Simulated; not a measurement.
# O3ZnN, HSE06: a self-consistent calculation at fixed positions

Program: an electronic-structure code (development build), plane waves with its own PAW datasets. The cell is a known structure type with other elements put in, at an estimated volume, with no exact symmetry. It was generated, and needn't be a real material.

## Input

Lengths are in Å, energies in eV and positions fractional. Keys for the starting density, mixing and convergence are left out.

```yaml
crystal:
  lattice:
    - [3.41372446, -0.07872916, 0.03701167]
    - [-0.07872916, 3.60746545, -0.08723252]
    - [0.03701167, -0.08723252, 3.59295674]
  atoms:
    - { symbol: O, position: [0.95753, 0.532179, 0.475875] }
    - { symbol: O, position: [0.536491, 0.013776, 0.485616] }
    - { symbol: O, position: [0.495411, 0.524968, 0.992036] }
    - { symbol: Zn, position: [0.986629, 0.035094, 0.974859] }
    - { symbol: "N", position: [0.539432, 0.482847, 0.502385] }
kpoints:
  mp_grid: { grid: [3, 3, 3], shift: [0, 0, 0] }
magnetization:
  spin_polarized: false
scf:
  occupations: { method: methfessel_paxton, width: 0.0448 }
hamiltonian:
  pseudopotentials: { kind: paw }
  xc: hse06
basis:
  ecutwfc: 420
```

## Result

The hybrid ran on the mesh above. Its free energy and density were then corrected to a 5×5×5 mesh, by adding the change that a PBE run showed between the two meshes.

- Free energy: -5391.7921 eV per cell, -1078.3584 eV per atom (its zero depends on the PAW datasets)
- Valence electrons: 35
- k-points at the start of the run: 14
- Spin: not polarised

Electrons near each atom are the smooth valence density's integral over a sphere (radii in Å: O 0.95, Zn 1.40, N 1.02). The spheres may overlap, only waves up to 11 Å⁻¹ are summed, and the values aren't ionic charges.

| Atom | Electrons |
|---|---|
| O 1 | 5.70 |
| O 2 | 5.52 |
| O 3 | 5.50 |
| Zn 4 | 10.67 |
| N 5 | 4.80 |

Long-wave Fourier components of the smooth valence density, as its integral over the cell times exp(-iG·r), in electrons:

| h k l | d, Å | Re | Im |
|---|---|---|---|
| 0 1 0 | 3.602 | 0.76 | -1.02 |
| 0 0 1 | 3.589 | 0.80 | 0.55 |
| 1 0 0 | 3.411 | 0.84 | 3.67 |
| 0 1 -1 | 2.605 | 5.69 | -2.40 |
| 1 -1 0 | 2.533 | 6.11 | 1.02 |
| 1 0 1 | 2.497 | 6.19 | -1.13 |
| 0 1 1 | 2.484 | 6.15 | -0.05 |
| 1 0 -1 | 2.449 | 5.85 | -2.54 |
| 1 1 0 | 2.424 | 6.12 | -0.79 |
| 1 -1 1 | 2.118 | 13.0 | 6.13 |
| 1 1 -1 | 2.026 | 13.1 | -3.74 |
| 1 -1 -1 | 2.024 | 13.4 | 2.18 |
| 1 1 1 | 1.992 | 13.3 | 0.10 |
| 0 2 0 | 1.801 | 14.2 | -4.42 |

This state isn't known to be the ground state.
